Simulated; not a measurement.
# Al4Hg2Se8, r2SCAN: a self-consistent calculation at fixed positions

Program: an electronic-structure code (development build), plane waves with its own PAW datasets. The cell is a crystal's, with a point defect. It was generated, and needn't be a real material.

## Input

Lengths are in Å, energies in eV and positions fractional. Keys for the starting density, mixing and convergence are left out.

```yaml
crystal:
  lattice:
    - [-2.771967, 8.830935, 5.481804]
    - [5.575113, 0.032476, -0.03521]
    - [2.836919, 2.855803, -5.307227]
  atoms:
    - { symbol: Al, position: [0.391923, 0.226116, 0.8845] }
    - { symbol: Al, position: [0.864778, 0.254785, 0.359981] }
    - { symbol: Hg, position: [0.005086, 0.035557, 0.9471] }
    - { symbol: Se, position: [0.482731, 0.000381, 0.473413] }
    - { symbol: Se, position: [0.203492, 0.426817, 0.927099] }
    - { symbol: Se, position: [0.702533, 0.409572, 0.416753] }
    - { symbol: Se, position: [0.287219, 0.134755, 0.568446] }
    - { symbol: Se, position: [0.786939, 0.157709, 0.064058] }
    - { symbol: Se, position: [0.41806, 0.800802, 0.185423] }
    - { symbol: Se, position: [0.936311, 0.899332, 0.602779] }
    - { symbol: Hg, position: [0.066474, 0.580753, 0.361666] }
    - { symbol: Se, position: [0.546723, 0.601317, 0.808478] }
    - { symbol: Al, position: [0.244893, 0.512607, 0.253774] }
    - { symbol: Al, position: [0.763463, 0.502379, 0.769104] }
kpoints:
  mp_grid: { grid: [2, 4, 3], shift: [0.0, 0.0, 0.5] }
magnetization:
  spin_polarized: false
scf:
  occupations: { method: fermi_dirac }
  lower_state_search: "off"
hamiltonian:
  pseudopotentials: { kind: paw }
  xc: r2scan
basis:
  ecutwfc: 500
```

## Result

- Free energy: -73644.9671 eV per cell, -5260.3548 eV per atom (its zero depends on the PAW datasets)
- Energy extrapolated to zero smearing: -73644.8677 eV per cell
- Valence electrons: 180
- k-points at the start of the run: 14
- Spin: not polarised

Electrons near each atom are the smooth valence density's integral over a sphere (radii in Å: Al 1.40, Hg 1.40, Se 1.40). The spheres may overlap, only waves up to 11 Å⁻¹ are summed, and the values aren't ionic charges.

| Atom | Electrons |
|---|---|
| Al 1 | 2.23 |
| Al 2 | 2.75 |
| Hg 3 | 18.59 |
| Se 4 | 14.90 |
| Se 5 | 15.10 |
| Se 6 | 15.09 |
| Se 7 | 15.15 |
| Se 8 | 15.35 |
| Se 9 | 15.31 |
| Se 10 | 15.25 |
| Hg 11 | 18.75 |
| Se 12 | 15.18 |
| Al 13 | 2.86 |
| Al 14 | 2.35 |

Long-wave Fourier components of the smooth valence density, as its integral over the cell times exp(-iG·r), in electrons:

| h k l | d, Å | Re | Im |
|---|---|---|---|
| 1 0 0 | 10.379 | 7.21 | -6.85 |
| 0 0 1 | 5.992 | -8.47 | -2.04 |
| 1 0 -1 | 5.331 | 7.84 | -2.26 |
| 2 0 0 | 5.190 | 18.8 | 3.93 |
| 1 0 1 | 5.058 | 14.3 | 1.85 |
| 1 -1 -1 | 4.966 | 15.7 | -6.52 |
| 0 1 1 | 4.916 | 3.40 | 0.57 |
| 0 1 0 | 4.914 | 9.32 | -4.47 |
| 1 -1 0 | 4.849 | -1.26 | 9.54 |
| 2 -1 -1 | 4.142 | 3.55 | -3.68 |
| 1 1 0 | 4.122 | 11.6 | -5.42 |
| 1 1 1 | 4.056 | 33.5 | 1.69 |
| 2 0 -1 | 4.046 | -7.99 | -6.91 |
| 2 -1 0 | 4.009 | 27.7 | -0.34 |

This state isn't known to be the ground state.
